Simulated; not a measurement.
# Na2O2Hg, PBEsol: a self-consistent calculation at fixed positions

Program: an electronic-structure code (development build), plane waves with its own PAW datasets. The cell is strained, with displaced atoms. It was generated, and needn't be a real material.

## Input

Lengths are in Å, energies in eV and positions fractional. Keys for the starting density, mixing and convergence are left out.

```yaml
crystal:
  lattice:
    - [-0.128583, 3.423836, -0.047358]
    - [3.344263, -0.128583, -0.014794]
    - [1.636665, 1.7399, -6.634411]
  atoms:
    - { symbol: Na, position: [0.39336, 0.336925, 0.377122] }
    - { symbol: Na, position: [0.682989, 0.658069, 0.680044] }
    - { symbol: O, position: [0.126864, 0.210048, 0.713799] }
    - { symbol: O, position: [0.802803, 0.867609, 0.321387] }
    - { symbol: Hg, position: [0.996845, 0.960743, 0.014986] }
kpoints:
  mp_grid: { grid: [6, 6, 3], shift: [0.5, 0.5, 0.5] }
magnetization:
  spin_polarized: false
scf:
  occupations: { method: fermi_dirac, width: 0.0223 }
  lower_state_search: "off"
hamiltonian:
  pseudopotentials: { kind: paw }
  xc: pbesol
basis:
  ecutwfc: 420
```

## Result

- Free energy: -17741.3750 eV per cell, -3548.2750 eV per atom (its zero depends on the PAW datasets)
- Energy extrapolated to zero smearing: -17741.3750 eV per cell
- Valence electrons: 50
- k-points at the start of the run: 54
- Spin: not polarised

Electrons near each atom are the smooth valence density's integral over a sphere (radii in Å: Na 1.40, O 0.95, Hg 1.40). The spheres may overlap, only waves up to 11 Å⁻¹ are summed, and the values aren't ionic charges.

| Atom | Electrons |
|---|---|
| Na 1 | 8.63 |
| Na 2 | 8.51 |
| O 3 | 5.59 |
| O 4 | 5.58 |
| Hg 5 | 18.77 |

Long-wave Fourier components of the smooth valence density, as the integral over the cell of the density times exp(-iG·r), in electrons:

| h k l | d, Å | Re | Im |
|---|---|---|---|
| 0 0 1 | 6.601 | 4.49 | 0.44 |
| 1 0 1 | 3.329 | 15.8 | 1.30 |
| 0 0 2 | 3.301 | 1.50 | 0.76 |
| 1 0 0 | 3.284 | 9.98 | 3.38 |
| 0 1 1 | 3.243 | 13.9 | 0.65 |
| 0 1 0 | 3.227 | 9.80 | 2.01 |
| 1 0 2 | 2.736 | 13.4 | -8.78 |
| 0 1 2 | 2.672 | 16.0 | -0.08 |
| 1 0 -1 | 2.662 | 16.1 | -2.12 |
| 0 1 -1 | 2.646 | 14.8 | 7.26 |
| 1 -1 0 | 2.483 | 28.6 | -2.00 |
| 1 -1 1 | 2.334 | -0.56 | -0.69 |
| 1 -1 -1 | 2.314 | 1.90 | -1.88 |
| 1 1 1 | 2.301 | 26.4 | -3.70 |

This state isn't known to be the ground state.
